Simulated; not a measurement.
# Pd4Sr2, PBE: a self-consistent calculation at fixed positions

Program: an electronic-structure code (development build), plane waves with its own PAW datasets. The cell is a crystal's, with a point defect. It was generated, and needn't be a real material.

## Input

Lengths are in Å, energies in eV and positions fractional. Keys for the starting density, mixing and convergence are left out.

```yaml
crystal:
  lattice:
    - [0.064902, 3.979005, 3.877575]
    - [4.048493, 0.054961, 3.887516]
    - [4.072368, 4.01282, 0.031087]
  atoms:
    - { symbol: Pd, position: [0.638188, 0.631406, 0.617718] }
    - { symbol: Sr, position: [0.134959, 0.635941, 0.598784] }
    - { symbol: Pd, position: [0.646671, 0.619708, 0.090454] }
    - { symbol: Pd, position: [0.619394, 0.140879, 0.618647] }
    - { symbol: Sr, position: [0.018414, 0.00817, 0.993324] }
    - { symbol: Pd, position: [0.228555, 0.257336, 0.246408] }
kpoints:
  mp_grid: { grid: [4, 4, 4], shift: [0.0, 0.5, 0.0] }
magnetization:
  spin_polarized: false
scf:
  occupations: { method: fermi_dirac }
  lower_state_search: "off"
hamiltonian:
  pseudopotentials: { kind: paw }
  xc: pbe
basis:
  ecutwfc: 420
```

## Result

- Free energy: -34981.4436 eV per cell, -5830.2406 eV per atom (its zero depends on the PAW datasets)
- Energy extrapolated to zero smearing: -34981.4013 eV per cell
- Valence electrons: 92
- k-points at the start of the run: 32
- Spin: not polarised

Electrons near each atom are the smooth valence density's integral over a sphere (radii in Å: Pd 1.40, Sr 1.40). The spheres may overlap, only waves up to 11 Å⁻¹ are summed, and the values aren't ionic charges.

| Atom | Electrons |
|---|---|
| Pd 1 | 17.29 |
| Sr 2 | 8.40 |
| Pd 3 | 17.31 |
| Pd 4 | 17.30 |
| Sr 5 | 8.10 |
| Pd 6 | 17.06 |

Long-wave Fourier components of the smooth valence density, as its integral over the cell times exp(-iG·r), in electrons:

| h k l | d, Å | Re | Im |
|---|---|---|---|
| 1 1 1 | 4.621 | -8.30 | -3.30 |
| 0 0 1 | 4.573 | -7.79 | 1.47 |
| 0 1 0 | 4.538 | -9.86 | -0.51 |
| 1 0 0 | 4.524 | -16.2 | 12.6 |
| 0 1 1 | 4.027 | -9.88 | 7.68 |
| 1 0 1 | 3.968 | -8.96 | -10.5 |
| 1 1 0 | 3.867 | -9.33 | -9.91 |
| 1 1 2 | 2.858 | 9.16 | -1.12 |
| 1 2 1 | 2.804 | 8.44 | 4.12 |
| 1 -1 0 | 2.796 | 21.7 | -2.08 |
| 2 1 1 | 2.776 | 21.5 | 3.50 |
| 1 0 -1 | 2.775 | 22.4 | 3.91 |
| 0 1 -1 | 2.762 | 8.42 | 0.48 |
| 1 2 2 | 2.439 | 22.7 | -26.3 |

This state isn't known to be the ground state.
